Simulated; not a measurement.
# Ge4Ni4Ce4, a composed functional: a self-consistent calculation at fixed positions

Program: an electronic-structure code (development build), plane waves with its own PAW datasets. The cell is strained, with displaced atoms. It was generated, and needn't be a real material.

## Input

Lengths are in Å, energies in eV and positions fractional. Keys for the starting density, mixing and convergence are left out.

```yaml
crystal:
  lattice:
    - [7.473598, 0.032227, 0.129752]
    - [0.019159, 4.368421, -0.004061]
    - [0.129591, -0.006823, 7.574591]
  atoms:
    - { symbol: Ge, position: [0.813733, 0.239332, 0.593568] }
    - { symbol: Ge, position: [0.685789, 0.759243, 0.08688] }
    - { symbol: Ge, position: [0.291397, 0.263407, 0.913668] }
    - { symbol: Ge, position: [0.192562, 0.7415, 0.405347] }
    - { symbol: Ni, position: [0.181617, 0.263547, 0.580583] }
    - { symbol: Ni, position: [0.309653, 0.745283, 0.084054] }
    - { symbol: Ni, position: [0.704988, 0.266451, 0.914024] }
    - { symbol: Ni, position: [0.80278, 0.761585, 0.416944] }
    - { symbol: Ce, position: [0.003362, 0.236067, 0.207601] }
    - { symbol: Ce, position: [0.499302, 0.739169, 0.711804] }
    - { symbol: Ce, position: [0.496749, 0.233503, 0.293387] }
    - { symbol: Ce, position: [0.005393, 0.756052, 0.795578] }
kpoints:
  mp_grid: { grid: [3, 4, 3], shift: [0.5, 0.5, 0.0] }
magnetization:
  spin_polarized: false
scf:
  occupations: { method: fermi_dirac }
  lower_state_search: "off"
hamiltonian:
  pseudopotentials: { kind: paw }
  xc:
    exchange: { pbe: { weight: 1.0, kappa: 0.465, mu: 0.2329 } }
    correlation: lda
basis:
  ecutwfc: 420
```

## Result

- Free energy: -67359.2088 eV per cell, -5613.2674 eV per atom (its zero depends on the PAW datasets)
- Energy extrapolated to zero smearing: -67358.8553 eV per cell
- Valence electrons: 176
- k-points at the start of the run: 18
- Spin: not polarised

Electrons near each atom are the smooth valence density's integral over a sphere (radii in Å: Ge 1.40, Ni 1.38, Ce 1.40). The spheres may overlap, only waves up to 11 Å⁻¹ are summed, and the values aren't ionic charges.

| Atom | Electrons |
|---|---|
| Ge 1 | 13.10 |
| Ge 2 | 13.07 |
| Ge 3 | 13.09 |
| Ge 4 | 13.09 |
| Ni 5 | 17.59 |
| Ni 6 | 17.61 |
| Ni 7 | 17.60 |
| Ni 8 | 17.54 |
| Ce 9 | 9.39 |
| Ce 10 | 9.38 |
| Ce 11 | 9.38 |
| Ce 12 | 9.42 |

Long-wave Fourier components of the smooth valence density, as its integral over the cell times exp(-iG·r), in electrons:

| h k l | d, Å | Re | Im |
|---|---|---|---|
| 0 0 1 | 7.571 | 0.72 | -0.14 |
| 1 0 0 | 7.470 | 2.88 | -0.48 |
| 1 0 1 | 5.412 | -26.7 | 1.75 |
| 1 0 -1 | 5.228 | -23.5 | -2.87 |
| 0 1 0 | 4.368 | -1.23 | 0.16 |
| 0 1 -1 | 3.787 | -30.9 | 3.80 |
| 0 0 2 | 3.786 | 26.5 | 1.07 |
| 1 1 0 | 3.785 | 1.26 | -0.81 |
| 0 1 1 | 3.780 | 27.4 | -2.62 |
| 1 -1 0 | 3.757 | 0.86 | 8.40 |
| 2 0 0 | 3.735 | -53.0 | -2.19 |
| 1 0 2 | 3.425 | -10.4 | 0.79 |
| 1 1 1 | 3.407 | 16.8 | -1.69 |
| 2 0 1 | 3.396 | 1.69 | 0.54 |

This state isn't known to be the ground state.
